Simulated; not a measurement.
# W2Rh6, PBE: a self-consistent calculation at fixed positions

Program: an electronic-structure code (development build), plane waves with its own PAW datasets. The cell matches entry 1523678 of the Crystallography Open Database, at 1.026 times its volume per atom.

## Input

Lengths are in Å, energies in eV and positions fractional. Keys for the starting density, mixing and convergence are left out.

```yaml
crystal:
  lattice:
    - [5.500154, 0.0, 0.0]
    - [-2.750077, 4.763276, 0.0]
    - [0.0, 0.0, 4.387616]
  atoms:
    - { symbol: W, position: [0.3333, 0.6667, 0.25] }
    - { symbol: W, position: [0.6666, 0.3333, 0.75] }
    - { symbol: Rh, position: [0.833, 0.666, 0.25] }
    - { symbol: Rh, position: [0.167, 0.833, 0.75] }
    - { symbol: Rh, position: [0.334, 0.167, 0.25] }
    - { symbol: Rh, position: [0.167, 0.334, 0.75] }
    - { symbol: Rh, position: [0.833, 0.167, 0.25] }
    - { symbol: Rh, position: [0.666, 0.833, 0.75] }
kpoints:
  mp_grid: { grid: [4, 4, 4], shift: [0.0, 0.0, 0.5] }
magnetization:
  spin_polarized: false
scf:
  occupations: { method: fermi_dirac }
  lower_state_search: "off"
hamiltonian:
  pseudopotentials: { kind: paw }
  xc: pbe
basis:
  ecutwfc: 420
```

## Result

- Free energy: -59189.3535 eV per cell, -7398.6692 eV per atom (its zero depends on the PAW datasets)
- Energy extrapolated to zero smearing: -59189.2596 eV per cell
- Valence electrons: 130
- k-points at the start of the run: 14
- Spin: not polarised

Electrons near each atom are the smooth valence density's integral over a sphere (radii in Å: W 1.40, Rh 1.40). The spheres may overlap, only waves up to 11 Å⁻¹ are summed, and the values aren't ionic charges.

| Atom | Electrons |
|---|---|
| W 1 | 12.44 |
| W 2 | 12.44 |
| Rh 3 | 16.50 |
| Rh 4 | 16.51 |
| Rh 5 | 16.51 |
| Rh 6 | 16.50 |
| Rh 7 | 16.51 |
| Rh 8 | 16.51 |

Long-wave Fourier components of the smooth valence density, as its integral over the cell times exp(-iG·r), in electrons:

| h k l | d, Å | Re | Im |
|---|---|---|---|
| 0 1 0 | 4.763 | 3.20 | 0.00 |
| 1 0 0 | 4.763 | 3.19 | 0.00 |
| 1 -1 0 | 4.763 | 3.19 | 0.00 |
| 0 1 1 | 3.227 | -6.12 | 0.00 |
| 0 1 -1 | 3.227 | 6.12 | 0.00 |
| 1 0 1 | 3.227 | 6.12 | 0.00 |
| 1 0 -1 | 3.227 | -6.12 | 0.00 |
| 1 -1 1 | 3.227 | -6.12 | 0.00 |
| 1 -1 -1 | 3.227 | 6.12 | 0.00 |
| 1 1 0 | 2.750 | -6.66 | 0.00 |
| 1 -2 0 | 2.750 | -6.66 | 0.00 |
| 2 -1 0 | 2.750 | -6.66 | 0.01 |
| 0 2 0 | 2.382 | -30.6 | 0.00 |
| 2 0 0 | 2.382 | -30.6 | 0.00 |

This state isn't known to be the ground state.
